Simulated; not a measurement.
# Ta2O7SrLi2, r2SCAN: a self-consistent calculation at fixed positions

Program: an electronic-structure code (development build), plane waves with its own PAW datasets. The cell is disordered. It was generated, and needn't be a real material.

## Input

Lengths are in Å, energies in eV and positions fractional. Keys for the starting density, mixing and convergence are left out.

```yaml
crystal:
  lattice:
    - [5.760565, -1.119189, -0.04211]
    - [0.00952, 4.77674, 0.395035]
    - [0.282794, -0.606529, 5.229413]
  atoms:
    - { symbol: Ta, position: [0.209041, 0.670901, 0.843056] }
    - { symbol: Ta, position: [0.220437, 0.126335, 0.327481] }
    - { symbol: O, position: [0.471065, 0.231324, 0.651579] }
    - { symbol: O, position: [0.60144, 0.144749, 0.901617] }
    - { symbol: O, position: [0.223054, 0.187615, 0.842534] }
    - { symbol: O, position: [0.930002, 0.177618, 0.638737] }
    - { symbol: O, position: [0.457004, 0.443877, 0.05858] }
    - { symbol: O, position: [0.791404, 0.969763, 0.412757] }
    - { symbol: Sr, position: [0.826801, 0.479175, 0.271378] }
    - { symbol: O, position: [0.336737, 0.70448, 0.417018] }
    - { symbol: Li, position: [0.65444, 0.624816, 0.75378] }
    - { symbol: Li, position: [0.891648, 0.990913, 0.988698] }
kpoints:
  mp_grid: { grid: [3, 4, 4], shift: [0.0, 0.5, 0.0] }
magnetization:
  spin_polarized: false
scf:
  occupations: { method: fermi_dirac }
  lower_state_search: "off"
hamiltonian:
  pseudopotentials: { kind: paw }
  xc: r2scan
basis:
  ecutwfc: 500
```

## Result

- Free energy: -27818.9388 eV per cell, -2318.2449 eV per atom (its zero depends on the PAW datasets)
- Energy extrapolated to zero smearing: -27818.8374 eV per cell
- Valence electrons: 84
- k-points at the start of the run: 24
- Spin: not polarised

Electrons near each atom are the smooth valence density's integral over a sphere (radii in Å: Ta 1.40, O 0.95, Sr 1.40, Li 1.40). The spheres may overlap, only waves up to 11 Å⁻¹ are summed, and the values aren't ionic charges.

| Atom | Electrons |
|---|---|
| Ta 1 | 10.78 |
| Ta 2 | 10.74 |
| O 3 | 5.55 |
| O 4 | 5.48 |
| O 5 | 5.56 |
| O 6 | 5.50 |
| O 7 | 5.60 |
| O 8 | 5.53 |
| Sr 9 | 8.19 |
| O 10 | 5.50 |
| Li 11 | 2.99 |
| Li 12 | 3.36 |

Long-wave Fourier components of the smooth valence density, as the integral over the cell of the density times exp(-iG·r), in electrons:

| h k l | d, Å | Re | Im |
|---|---|---|---|
| 1 0 0 | 5.752 | -2.06 | -11.4 |
| 0 0 1 | 5.259 | -1.01 | 3.42 |
| 0 1 0 | 4.706 | 2.82 | -12.2 |
| 1 -1 0 | 4.030 | 3.33 | -1.40 |
| 1 0 1 | 4.008 | -0.03 | -6.03 |
| 1 0 -1 | 3.766 | -8.30 | 0.41 |
| 0 1 -1 | 3.543 | -9.96 | -1.34 |
| 0 1 1 | 3.472 | -4.25 | 1.65 |
| 1 1 0 | 3.348 | 7.60 | 3.44 |
| 1 -1 1 | 3.298 | -3.78 | -10.3 |
| 1 -1 -1 | 3.108 | 2.65 | 0.90 |
| 2 0 0 | 2.876 | -11.7 | 5.84 |
| 1 1 1 | 2.853 | -7.81 | 10.6 |
| 1 1 -1 | 2.797 | 10.9 | 4.67 |

This state isn't known to be the ground state.
